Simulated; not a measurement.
# Br8Pb8H24, PBE: a self-consistent calculation at fixed positions

Program: an electronic-structure code (development build), plane waves with its own PAW datasets. The cell is a slab in vacuum. It was generated, and needn't be a real material.

## Input

Lengths are in Å, energies in eV and positions fractional. Keys for the starting density, mixing and convergence are left out.

```yaml
crystal:
  lattice:
    - [5.987444, 0.0, 0.0]
    - [2.803906, 5.276405, 0.0]
    - [0.0, 0.0, 31.06423]
  atoms:
    - { symbol: Br, position: [0.555011, 0.546671, 0.137554] }
    - { symbol: Br, position: [0.823634, 0.82393, 0.292332] }
    - { symbol: Br, position: [0.074248, 0.23127, 0.458413] }
    - { symbol: Br, position: [0.466256, 0.483465, 0.619169] }
    - { symbol: Br, position: [0.915203, 0.89718, 0.051585] }
    - { symbol: Br, position: [0.151812, 0.225295, 0.21364] }
    - { symbol: Br, position: [0.453759, 0.518047, 0.38241] }
    - { symbol: Br, position: [0.761029, 0.807484, 0.548436] }
    - { symbol: Pb, position: [0.201981, 0.148516, 0.103884] }
    - { symbol: Pb, position: [0.494211, 0.5057, 0.265209] }
    - { symbol: Pb, position: [0.796081, 0.864742, 0.423421] }
    - { symbol: Pb, position: [0.129227, 0.17623, 0.576567] }
    - { symbol: Pb, position: [0.481434, 0.551498, 0.019058] }
    - { symbol: Pb, position: [0.828344, 0.82311, 0.17279] }
    - { symbol: Pb, position: [0.174326, 0.13413, 0.337579] }
    - { symbol: Pb, position: [0.457254, 0.487414, 0.501184] }
    - { symbol: H, position: [0.020743, 0.934524, 0.142587] }
    - { symbol: H, position: [0.429817, 0.267138, 0.315088] }
    - { symbol: H, position: [0.659704, 0.587454, 0.471068] }
    - { symbol: H, position: [0.985605, 0.975448, 0.624951] }
    - { symbol: H, position: [0.366706, 0.912421, 0.049142] }
    - { symbol: H, position: [0.641783, 0.226439, 0.212295] }
    - { symbol: H, position: [0.950769, 0.554014, 0.379101] }
    - { symbol: H, position: [0.345187, 0.806472, 0.539262] }
    - { symbol: H, position: [0.79318, 0.428017, 0.059308] }
    - { symbol: H, position: [0.128825, 0.729524, 0.214673] }
    - { symbol: H, position: [0.472848, 0.017189, 0.385012] }
    - { symbol: H, position: [0.728353, 0.40593, 0.546043] }
    - { symbol: H, position: [0.01104, 0.506578, 0.14705] }
    - { symbol: H, position: [0.39003, 0.757794, 0.30181] }
    - { symbol: H, position: [0.673843, 0.165631, 0.468832] }
    - { symbol: H, position: [0.977697, 0.465922, 0.626948] }
    - { symbol: H, position: [0.289049, 0.433829, 0.057453] }
    - { symbol: H, position: [0.625723, 0.742176, 0.227642] }
    - { symbol: H, position: [0.902616, 0.113482, 0.388735] }
    - { symbol: H, position: [0.245624, 0.407225, 0.551348] }
    - { symbol: H, position: [0.570114, 0.020013, 0.13289] }
    - { symbol: H, position: [0.814783, 0.381957, 0.294303] }
    - { symbol: H, position: [0.105143, 0.716088, 0.443556] }
    - { symbol: H, position: [0.505861, 0.001511, 0.613342] }
kpoints:
  mp_grid: { grid: [4, 4, 1], shift: [0.0, 0.5, 0.0] }
magnetization:
  spin_polarized: false
scf:
  occupations: { method: gaussian, width: 0.1548 }
  lower_state_search: "off"
hamiltonian:
  pseudopotentials: { kind: paw }
  xc: pbe
basis:
  ecutwfc: 420
```

## Result

- Free energy: -117874.0388 eV per cell, -2946.8510 eV per atom (its zero depends on the PAW datasets)
- Energy extrapolated to zero smearing: -117873.9273 eV per cell
- Valence electrons: 192
- k-points at the start of the run: 8
- Spin: not polarised

Electrons near each atom are the smooth valence density's integral over a sphere (radii in Å: Br 1.40, Pb 1.40, H 0.66). The spheres may overlap, only waves up to 11 Å⁻¹ are summed, and the values aren't ionic charges.

| Atom | Electrons |
|---|---|
| Br 1 | 5.97 |
| Br 2 | 5.94 |
| Br 3 | 5.97 |
| Br 4 | 5.84 |
| Br 5 | 5.97 |
| Br 6 | 5.96 |
| Br 7 | 5.93 |
| Br 8 | 5.90 |
| Pb 9 | 11.81 |
| Pb 10 | 11.99 |
| Pb 11 | 11.99 |
| Pb 12 | 11.87 |
| Pb 13 | 11.90 |
| Pb 14 | 12.08 |
| Pb 15 | 11.80 |
| Pb 16 | 12.01 |
| H 17 | 0.61 |
| H 18 | 0.55 |
| H 19 | 0.60 |
| H 20 | 0.46 |
| H 21 | 0.59 |
| H 22 | 0.51 |
| H 23 | 0.54 |
| H 24 | 0.56 |
| H 25 | 0.56 |
| H 26 | 0.53 |
| H 27 | 0.57 |
| H 28 | 0.58 |
| H 29 | 0.61 |
| H 30 | 0.65 |
| H 31 | 0.59 |
| H 32 | 0.49 |
| H 33 | 0.58 |
| H 34 | 0.52 |
| H 35 | 0.55 |
| H 36 | 0.57 |
| H 37 | 0.62 |
| H 38 | 0.60 |
| H 39 | 0.63 |
| H 40 | 0.45 |

Long-wave Fourier components of the smooth valence density, as its integral over the cell times exp(-iG·r), in electrons:

| h k l | d, Å | Re | Im |
|---|---|---|---|
| 0 0 1 | 31.064 | -34.4 | -77.4 |
| 0 0 2 | 15.532 | 25.8 | -28.3 |
| 0 0 3 | 10.355 | -7.98 | -2.19 |
| 0 0 4 | 7.766 | -2.82 | -22.5 |
| 0 0 5 | 6.213 | 8.20 | -1.22 |
| 1 0 0 | 5.287 | -8.87 | -6.15 |
| 0 1 0 | 5.276 | -8.04 | -1.49 |
| 1 0 1 | 5.212 | 0.72 | 0.36 |
| 1 0 -1 | 5.212 | -5.56 | 0.14 |
| 0 1 1 | 5.202 | 6.25 | 6.33 |
| 0 1 -1 | 5.202 | -5.09 | 13.1 |
| 0 0 6 | 5.177 | -2.82 | 0.99 |
| 1 1 0 | 5.127 | 8.45 | -7.71 |
| 1 1 1 | 5.058 | 4.77 | 2.24 |

This state isn't known to be the ground state.
